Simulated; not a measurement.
# As2Rh2La2, a composed functional: a self-consistent calculation at fixed positions

Program: an electronic-structure code (development build), plane waves with its own PAW datasets. The cell is strained, with displaced atoms. It was generated, and needn't be a real material.

## Input

Lengths are in Å, energies in eV and positions fractional. Keys for the starting density, mixing and convergence are left out.

```yaml
crystal:
  lattice:
    - [-0.087009, 4.004167, -0.015413]
    - [4.250317, -0.087009, 0.081368]
    - [1.936389, 1.986097, -7.525432]
  atoms:
    - { symbol: As, position: [0.007999, 0.002468, 0.995086] }
    - { symbol: As, position: [0.743733, 0.240162, 0.501254] }
    - { symbol: Rh, position: [0.164527, 0.170899, 0.669868] }
    - { symbol: Rh, position: [0.916546, 0.412915, 0.168545] }
    - { symbol: La, position: [0.575579, 0.584271, 0.835262] }
    - { symbol: La, position: [0.327697, 0.823368, 0.339963] }
kpoints:
  mp_grid: { grid: [3, 3, 2], shift: [0, 0, 0] }
magnetization:
  spin_polarized: false
scf:
  occupations: { method: fermi_dirac }
hamiltonian:
  pseudopotentials: { kind: paw }
  xc: { preset: r2scan0, exx: 0.213 }
basis:
  ecutwfc: 500
```

## Result

The hybrid ran on the mesh above. Its free energy and density were then corrected to a 5×4×3 mesh, by adding the change that an r2SCAN run showed between the two meshes.

- Free energy: -35092.8388 eV per cell, -5848.8065 eV per atom (its zero depends on the PAW datasets)
- Valence electrons: 86
- k-points at the start of the run: 10
- Spin: not polarised

Electrons near each atom are the smooth valence density's integral over a sphere (radii in Å: As 1.40, Rh 1.40, La 1.40). The spheres may overlap, only waves up to 11 Å⁻¹ are summed, and the values aren't ionic charges.

| Atom | Electrons |
|---|---|
| As 1 | 14.41 |
| As 2 | 14.52 |
| Rh 3 | 16.64 |
| Rh 4 | 16.49 |
| La 5 | 8.17 |
| La 6 | 8.16 |

Long-wave Fourier components of the smooth valence density, as its integral over the cell times exp(-iG·r), in electrons:

| h k l | d, Å | Re | Im |
|---|---|---|---|
| 0 0 1 | 7.554 | -0.10 | 0.73 |
| 0 1 0 | 4.128 | 5.17 | -22.2 |
| 0 1 1 | 4.047 | 4.75 | 21.5 |
| 1 0 1 | 3.874 | 21.9 | -5.43 |
| 1 0 0 | 3.862 | 21.1 | 4.03 |
| 0 0 2 | 3.777 | 4.64 | -11.2 |
| 0 1 -1 | 3.308 | -5.90 | 2.74 |
| 0 1 2 | 3.187 | -4.84 | -2.12 |
| 1 0 2 | 3.143 | 3.01 | -4.88 |
| 1 0 -1 | 3.123 | 3.43 | 4.16 |
| 1 -1 0 | 2.975 | 0.00 | 0.87 |
| 1 1 1 | 2.853 | 0.04 | -1.81 |
| 1 -1 1 | 2.798 | 12.7 | 23.3 |
| 1 -1 -1 | 2.739 | 12.9 | -23.8 |

This state isn't known to be the ground state.
